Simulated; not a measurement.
# FeAlF5, PBE: a self-consistent calculation at fixed positions

Program: an electronic-structure code (development build), plane waves with its own PAW datasets. The cell is strained, with displaced atoms. It was generated, and needn't be a real material.

## Input

Lengths are in Å, energies in eV and positions fractional. Keys for the starting density, mixing and convergence are left out.

```yaml
crystal:
  lattice:
    - [-0.009297, -0.033975, 3.628974]
    - [3.758705, -3.123798, 1.834401]
    - [3.760321, 3.114599, -1.853815]
  atoms:
    - { symbol: Fe, position: [0.002999, 0.989782, 0.004669] }
    - { symbol: Al, position: [0.988526, 0.50936, 0.482089] }
    - { symbol: F, position: [0.032596, 0.730784, 0.75579] }
    - { symbol: F, position: [0.992265, 0.239159, 0.252027] }
    - { symbol: F, position: [0.517797, 0.479606, 0.519573] }
    - { symbol: F, position: [0.69338, 0.792253, 0.204241] }
    - { symbol: F, position: [0.272787, 0.223996, 0.785937] }
kpoints:
  mp_grid: { grid: [6, 4, 4], shift: [0.5, 0.5, 0.0] }
magnetization:
  spin_polarized: false
scf:
  occupations: { method: fermi_dirac }
  lower_state_search: "off"
hamiltonian:
  pseudopotentials: { kind: paw }
  xc: pbe
basis:
  ecutwfc: 420
```

## Result

- Free energy: -9063.0983 eV per cell, -1294.7283 eV per atom (its zero depends on the PAW datasets)
- Energy extrapolated to zero smearing: -9062.9839 eV per cell
- Valence electrons: 54
- k-points at the start of the run: 48
- Spin: not polarised

Electrons near each atom are the smooth valence density's integral over a sphere (radii in Å: Fe 1.40, Al 1.40, F 0.96). The spheres may overlap, only waves up to 11 Å⁻¹ are summed, and the values aren't ionic charges.

| Atom | Electrons |
|---|---|
| Fe 1 | 15.52 |
| Al 2 | 4.33 |
| F 3 | 6.76 |
| F 4 | 6.77 |
| F 5 | 6.81 |
| F 6 | 6.76 |
| F 7 | 6.73 |

Long-wave Fourier components of the smooth valence density, as its integral over the cell times exp(-iG·r), in electrons:

| h k l | d, Å | Re | Im |
|---|---|---|---|
| 0 1 0 | 4.791 | 8.26 | -0.09 |
| 0 0 1 | 4.779 | 9.30 | 0.41 |
| 0 1 1 | 3.760 | 19.2 | -0.59 |
| 1 0 -1 | 3.275 | 4.34 | -0.59 |
| 1 1 0 | 3.261 | 6.78 | 0.02 |
| 1 1 -1 | 3.158 | 15.2 | 0.46 |
| 1 0 0 | 3.107 | 14.7 | -0.75 |
| 0 1 -1 | 3.102 | 18.4 | 4.52 |
| 1 0 -2 | 2.422 | -6.66 | -0.07 |
| 1 2 0 | 2.414 | -5.89 | -0.66 |
| 1 -1 -1 | 2.401 | -5.95 | 1.15 |
| 0 2 0 | 2.396 | -3.42 | 1.55 |
| 0 0 2 | 2.390 | -3.19 | -1.76 |
| 1 1 1 | 2.388 | -6.85 | 0.49 |

This state isn't known to be the ground state.
